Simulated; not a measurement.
# Ca2VO3, a composed functional: a self-consistent calculation at fixed positions

Program: an electronic-structure code (development build), plane waves with its own PAW datasets. The cell is a known structure type with other elements put in, at an estimated volume. It was generated, and needn't be a real material.

## Input

Lengths are in Å, energies in eV and positions fractional. Keys for the starting density, mixing and convergence are left out.

```yaml
crystal:
  lattice:
    - [0.0, 0.0, 3.254371]
    - [0.0, -3.773632, 0.0]
    - [6.110808, 1.886816, -1.627185]
  atoms:
    - { symbol: Ca, position: [0.65, 0.15, 0.3], spin: 0.0 }
    - { symbol: Ca, position: [0.35, 0.85, 0.7], spin: 0.0 }
    - { symbol: V, position: [0.0, 0.5, 0.0], spin: 2.0 }
    - { symbol: O, position: [0.84, 0.34, 0.68], spin: 0.0 }
    - { symbol: O, position: [0.16, 0.66, 0.32], spin: 0.0 }
    - { symbol: O, position: [0.0, 0.0, 0.0], spin: 0.0 }
kpoints:
  mp_grid: { grid: [6, 5, 3], shift: [0, 0, 0] }
magnetization:
  spin_polarized: true
scf:
  occupations: { method: fermi_dirac }
hamiltonian:
  pseudopotentials: { kind: paw }
  xc:
    exchange: pbe
    correlation: pbe
    exx: [{ coeff: 0.374, omega: 0.818 }, { coeff: 0.111 }]
basis:
  ecutwfc: 420
```

## Result

- Free energy: -8256.3606 eV per cell, -1376.0601 eV per atom (its zero depends on the PAW datasets)
- Energy extrapolated to zero smearing: -8256.3585 eV per cell
- Valence electrons: 51
- k-points at the start of the run: 46
- Spin: collinear
- Total spin moment of the cell: about 2.0 μB

Electrons near each atom are the smooth valence density's integral over a sphere (radii in Å: Ca 1.40, V 1.40, O 0.95). The spheres may overlap, only waves up to 11 Å⁻¹ are summed, and the values aren't ionic charges. The spin moments are the program's own, from other spheres that don't overlap.

| Atom | Electrons | Spin moment, μB |
|---|---|---|
| Ca 1 | 8.60 | 0.01 |
| Ca 2 | 8.60 | 0.01 |
| V 3 | 13.09 | 1.36 |
| O 4 | 5.75 | 0.02 |
| O 5 | 5.75 | 0.02 |
| O 6 | 5.87 | 0.02 |

Long-wave Fourier components of the smooth valence density, as its integral over the cell times exp(-iG·r), in electrons:

| h k l | d, Å | Re | Im |
|---|---|---|---|
| 0 0 1 | 6.111 | 7.08 | 0.00 |
| 0 1 0 | 3.606 | -2.18 | 0.00 |
| 0 1 -1 | 3.606 | -2.18 | 0.00 |
| 1 0 0 | 3.145 | 11.3 | 0.00 |
| 1 0 -1 | 3.145 | 11.3 | 0.00 |
| 0 0 2 | 3.055 | -2.11 | 0.00 |
| 0 1 1 | 2.768 | -4.92 | 0.00 |
| 0 1 -2 | 2.768 | -4.92 | 0.00 |
| 1 0 1 | 2.543 | 12.5 | 0.00 |
| 1 0 -2 | 2.543 | 12.5 | 0.00 |
| 1 1 -1 | 2.465 | -20.4 | 0.00 |
| 1 -1 0 | 2.465 | -20.4 | 0.00 |
| 1 1 0 | 2.286 | 2.84 | 0.00 |
| 1 1 -2 | 2.286 | 2.84 | 0.00 |

This state isn't known to be the ground state.
